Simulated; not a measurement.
# Hg2Er, PBE: a self-consistent calculation at fixed positions

Program: an electronic-structure code (development build), plane waves with its own PAW datasets. The cell is a known structure type with other elements put in, at an estimated volume. It was generated, and needn't be a real material.

## Input

Lengths are in Å, energies in eV and positions fractional. Keys for the starting density, mixing and convergence are left out.

```yaml
crystal:
  lattice:
    - [2.451475, 4.246079, 0.0]
    - [-2.451475, 4.246079, 0.0]
    - [0.0, 0.0, 3.539016]
  atoms:
    - { symbol: Hg, position: [0.3333, 0.3334, 0.46] }
    - { symbol: Hg, position: [0.6667, 0.6666, 0.54] }
    - { symbol: Er, position: [0.0, 0.0, 0.0] }
kpoints:
  mp_grid: { grid: [4, 4, 5], shift: [0.0, 0.0, 0.5] }
magnetization:
  spin_polarized: false
scf:
  occupations: { method: fermi_dirac, width: 0.0121 }
  lower_state_search: "off"
hamiltonian:
  pseudopotentials: { kind: paw }
  xc: pbe
basis:
  ecutwfc: 420
```

## Result

- Free energy: -39713.9250 eV per cell, -13237.9750 eV per atom (its zero depends on the PAW datasets)
- Energy extrapolated to zero smearing: -39713.9141 eV per cell
- Valence electrons: 62
- k-points at the start of the run: 27
- Spin: not polarised

Electrons near each atom are the smooth valence density's integral over a sphere (radii in Å: Hg 1.40, Er 1.40). The spheres may overlap, only waves up to 11 Å⁻¹ are summed, and the values aren't ionic charges.

| Atom | Electrons |
|---|---|
| Hg 1 | 18.67 |
| Hg 2 | 18.67 |
| Er 3 | 19.96 |

Long-wave Fourier components of the smooth valence density, as the integral over the cell of the density times exp(-iG·r), in electrons:

| h k l | d, Å | Re | Im |
|---|---|---|---|
| 0 1 0 | 4.246 | 1.75 | 0.00 |
| 1 1 0 | 4.246 | 1.77 | 0.00 |
| 1 0 0 | 4.246 | 1.77 | 0.00 |
| 0 0 1 | 3.539 | -11.3 | 0.00 |
| 0 1 1 | 2.719 | 19.8 | 0.00 |
| 0 1 -1 | 2.719 | 29.6 | 0.00 |
| 1 1 1 | 2.719 | 29.6 | 0.00 |
| 1 1 -1 | 2.719 | 19.8 | 0.00 |
| 1 0 1 | 2.719 | 19.8 | 0.00 |
| 1 0 -1 | 2.719 | 29.6 | 0.00 |
| 1 2 0 | 2.451 | 32.9 | 0.00 |
| 1 -1 0 | 2.451 | 32.9 | 0.00 |
| 2 1 0 | 2.451 | 32.9 | 0.00 |
| 0 2 0 | 2.123 | 2.59 | 0.00 |

This state isn't known to be the ground state. Spin polarisation was switched off, and a magnetic state may lie much lower.
